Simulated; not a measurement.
# Ga4O6, PBE: a self-consistent calculation at fixed positions

Program: an electronic-structure code (development build), plane waves with its own PAW datasets. The cell matches entry 2300735 of the Crystallography Open Database, at 0.974 times its volume per atom.

## Input

Lengths are in Å, energies in eV and positions fractional. Keys for the starting density, mixing and convergence are left out.

```yaml
crystal:
  lattice:
    - [2.478213, 4.292381, 0.0]
    - [-2.478213, 4.292381, 0.0]
    - [0.0, -2.861584, 4.461582]
  atoms:
    - { symbol: Ga, position: [0.35596, 0.35596, 0.06788] }
    - { symbol: Ga, position: [0.14404, 0.14404, 0.43212] }
    - { symbol: Ga, position: [0.64404, 0.64404, 0.93212] }
    - { symbol: Ga, position: [0.85596, 0.85596, 0.56788] }
    - { symbol: O, position: [0.5526, 0.9474, 0.75] }
    - { symbol: O, position: [0.25, 0.5526, 0.75] }
    - { symbol: O, position: [0.9474, 0.25, 0.75] }
    - { symbol: O, position: [0.4474, 0.0526, 0.25] }
    - { symbol: O, position: [0.75, 0.4474, 0.25] }
    - { symbol: O, position: [0.0526, 0.75, 0.25] }
kpoints:
  mp_grid: { grid: [5, 5, 4], shift: [0.0, 0.0, 0.0] }
magnetization:
  spin_polarized: false
scf:
  occupations: { method: gaussian, width: 0.065 }
  lower_state_search: "off"
hamiltonian:
  pseudopotentials: { kind: paw }
  xc: pbe
basis:
  ecutwfc: 420
```

## Result

- Free energy: -18539.5882 eV per cell, -1853.9588 eV per atom (its zero depends on the PAW datasets)
- Energy extrapolated to zero smearing: -18539.5882 eV per cell
- Valence electrons: 88
- k-points at the start of the run: 33
- Spin: not polarised

Electrons near each atom are the smooth valence density's integral over a sphere (radii in Å: Ga 1.40, O 0.95). The spheres may overlap, only waves up to 11 Å⁻¹ are summed, and the values aren't ionic charges.

| Atom | Electrons |
|---|---|
| Ga 1 | 12.98 |
| Ga 2 | 12.98 |
| Ga 3 | 12.98 |
| Ga 4 | 12.98 |
| O 5 | 5.81 |
| O 6 | 5.81 |
| O 7 | 5.81 |
| O 8 | 5.81 |
| O 9 | 5.81 |
| O 10 | 5.81 |

Long-wave Fourier components of the smooth valence density, as its integral over the cell times exp(-iG·r), in electrons:

| h k l | d, Å | Re | Im |
|---|---|---|---|
| 1 1 0 | 3.613 | -12.8 | 0.00 |
| 0 1 -1 | 3.613 | -12.8 | 0.00 |
| 1 0 -1 | 3.613 | -12.8 | 0.00 |
| 0 1 1 | 2.639 | -26.9 | 0.00 |
| 1 0 1 | 2.639 | -26.9 | 0.00 |
| 1 1 -2 | 2.639 | -26.9 | 0.00 |
| 1 2 -1 | 2.478 | 21.1 | 0.00 |
| 1 -1 0 | 2.478 | 21.1 | 0.00 |
| 2 1 -1 | 2.478 | 21.1 | 0.00 |
| 0 0 2 | 2.231 | -1.01 | 0.00 |
| 1 2 -2 | 2.166 | 17.0 | 0.00 |
| 1 -1 1 | 2.166 | -17.0 | 0.00 |
| 1 -1 -1 | 2.166 | 17.0 | 0.00 |
| 2 1 -2 | 2.166 | -17.0 | 0.00 |

This state isn't known to be the ground state.
